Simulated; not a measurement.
# K2YF6Na, a composed functional: a self-consistent calculation at fixed positions

Program: an electronic-structure code (development build), plane waves with its own PAW datasets. The cell is a known structure type with other elements put in, then strained and with its atoms displaced. It was generated, and needn't be a real material.

## Input

Lengths are in Å, energies in eV and positions fractional. Keys for the starting density, mixing and convergence are left out.

```yaml
crystal:
  lattice:
    - [0.054349, 4.210547, 4.212982]
    - [4.387799, -0.099169, 4.366499]
    - [4.262981, 4.239247, 0.025649]
  atoms:
    - { symbol: K, position: [0.252818, 0.217371, 0.254996] }
    - { symbol: K, position: [0.772468, 0.78748, 0.726447] }
    - { symbol: "Y", position: [0.992315, 0.027759, 0.987192] }
    - { symbol: F, position: [0.74007, 0.259881, 0.226389] }
    - { symbol: F, position: [0.20337, 0.774109, 0.224107] }
    - { symbol: F, position: [0.223821, 0.817715, 0.735064] }
    - { symbol: F, position: [0.730415, 0.260563, 0.785078] }
    - { symbol: F, position: [0.238422, 0.217023, 0.789692] }
    - { symbol: F, position: [0.765748, 0.721029, 0.25581] }
    - { symbol: Na, position: [0.523191, 0.517731, 0.457049] }
kpoints:
  mp_grid: { grid: [4, 4, 4], shift: [0.5, 0.0, 0.0] }
magnetization:
  spin_polarized: false
scf:
  occupations: { method: fermi_dirac, width: 0.0128 }
  lower_state_search: "off"
hamiltonian:
  pseudopotentials: { kind: paw }
  xc: { exchange: rpw86, correlation: vwn5 }
basis:
  ecutwfc: 420
```

## Result

- Free energy: -13554.0491 eV per cell, -1355.4049 eV per atom (its zero depends on the PAW datasets)
- Energy extrapolated to zero smearing: -13554.0491 eV per cell
- Valence electrons: 80
- k-points at the start of the run: 32
- Spin: not polarised

Electrons near each atom are the smooth valence density's integral over a sphere (radii in Å: K 1.40, Y 1.40, F 0.96, Na 1.40). The spheres may overlap, only waves up to 11 Å⁻¹ are summed, and the values aren't ionic charges.

| Atom | Electrons |
|---|---|
| K 1 | 7.82 |
| K 2 | 7.80 |
| Y 3 | 10.06 |
| F 4 | 6.79 |
| F 5 | 6.81 |
| F 6 | 6.79 |
| F 7 | 6.79 |
| F 8 | 6.83 |
| F 9 | 6.75 |
| Na 10 | 8.73 |

Long-wave Fourier components of the smooth valence density, as its integral over the cell times exp(-iG·r), in electrons:

| h k l | d, Å | Re | Im |
|---|---|---|---|
| 0 1 0 | 5.091 | 6.14 | -1.11 |
| 1 1 1 | 4.936 | 2.43 | -0.08 |
| 0 0 1 | 4.898 | 3.31 | -1.80 |
| 1 0 0 | 4.854 | 3.80 | 1.79 |
| 0 1 1 | 4.295 | 14.6 | 0.41 |
| 1 1 0 | 4.273 | 14.8 | -4.31 |
| 1 0 1 | 4.273 | 14.7 | 0.91 |
| 1 2 1 | 3.094 | 11.4 | -2.74 |
| 0 1 -1 | 3.067 | 10.3 | -11.5 |
| 1 -1 0 | 3.053 | 12.3 | -9.34 |
| 1 1 2 | 3.006 | 11.8 | -0.53 |
| 2 1 1 | 2.978 | 11.4 | -4.01 |
| 1 0 -1 | 2.968 | 10.1 | -2.93 |
| 0 2 1 | 2.636 | -10.4 | -0.12 |

This state isn't known to be the ground state.
